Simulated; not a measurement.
# TlCs2F6V, a composed functional: a self-consistent calculation at fixed positions

Program: an electronic-structure code (development build), plane waves with its own PAW datasets. The cell is a known structure type with other elements put in, at an estimated volume. It was generated, and needn't be a real material.

## Input

Lengths are in Å, energies in eV and positions fractional. Keys for the starting density, mixing and convergence are left out.

```yaml
crystal:
  lattice:
    - [0.0, 4.70083792, 4.70083792]
    - [4.70083792, 0.0, 4.70083792]
    - [4.70083792, 4.70083792, 0.0]
  atoms:
    - { symbol: Tl, position: [0.5, 0.5, 0.5] }
    - { symbol: Cs, position: [0.25, 0.25, 0.25] }
    - { symbol: Cs, position: [0.75, 0.75, 0.75] }
    - { symbol: F, position: [0.782, 0.218, 0.218] }
    - { symbol: F, position: [0.218, 0.782, 0.218] }
    - { symbol: F, position: [0.218, 0.782, 0.782] }
    - { symbol: F, position: [0.782, 0.218, 0.782] }
    - { symbol: F, position: [0.218, 0.218, 0.782] }
    - { symbol: F, position: [0.782, 0.782, 0.218] }
    - { symbol: V, position: [0.0, 0.0, 0.0] }
kpoints:
  mp_grid: { grid: [4, 4, 4], shift: [0.0, 0.0, 0.0] }
magnetization:
  spin_polarized: false
scf:
  occupations: { method: fermi_dirac }
  lower_state_search: "off"
hamiltonian:
  pseudopotentials: { kind: paw }
  xc: { exchange: r2scan, correlation: pbe }
basis:
  ecutwfc: 500
```

## Result

- Free energy: -30613.0816 eV per cell, -3061.3082 eV per atom (its zero depends on the PAW datasets)
- Energy extrapolated to zero smearing: -30612.8910 eV per cell
- Valence electrons: 86
- k-points at the start of the run: 8
- Spin: not polarised

Electrons near each atom are the smooth valence density's integral over a sphere (radii in Å: Tl 1.40, Cs 1.40, F 0.96, V 1.40). The spheres may overlap, only waves up to 11 Å⁻¹ are summed, and the values aren't ionic charges.

| Atom | Electrons |
|---|---|
| Tl 1 | 11.16 |
| Cs 2 | 6.69 |
| Cs 3 | 6.69 |
| F 4 | 6.72 |
| F 5 | 6.72 |
| F 6 | 6.72 |
| F 7 | 6.72 |
| F 8 | 6.72 |
| F 9 | 6.72 |
| V 10 | 12.14 |

Long-wave Fourier components of the smooth valence density, as its integral over the cell times exp(-iG·r), in electrons:

| h k l | d, Å | Re | Im |
|---|---|---|---|
| 0 0 1 | 5.428 | 8.39 | 0.00 |
| 0 1 0 | 5.428 | 8.39 | 0.00 |
| 1 0 0 | 5.428 | 8.39 | 0.00 |
| 1 1 1 | 5.428 | 8.39 | 0.00 |
| 0 1 1 | 4.701 | 23.0 | 0.00 |
| 1 0 1 | 4.701 | 23.0 | 0.00 |
| 1 1 0 | 4.701 | 23.0 | 0.00 |
| 0 1 -1 | 3.324 | 13.8 | 0.00 |
| 1 0 -1 | 3.324 | 13.8 | 0.00 |
| 1 1 2 | 3.324 | 13.8 | 0.00 |
| 1 -1 0 | 3.324 | 13.8 | 0.00 |
| 1 2 1 | 3.324 | 13.8 | 0.00 |
| 2 1 1 | 3.324 | 13.8 | 0.00 |
| 0 1 2 | 2.835 | -0.55 | 0.00 |

This state isn't known to be the ground state.
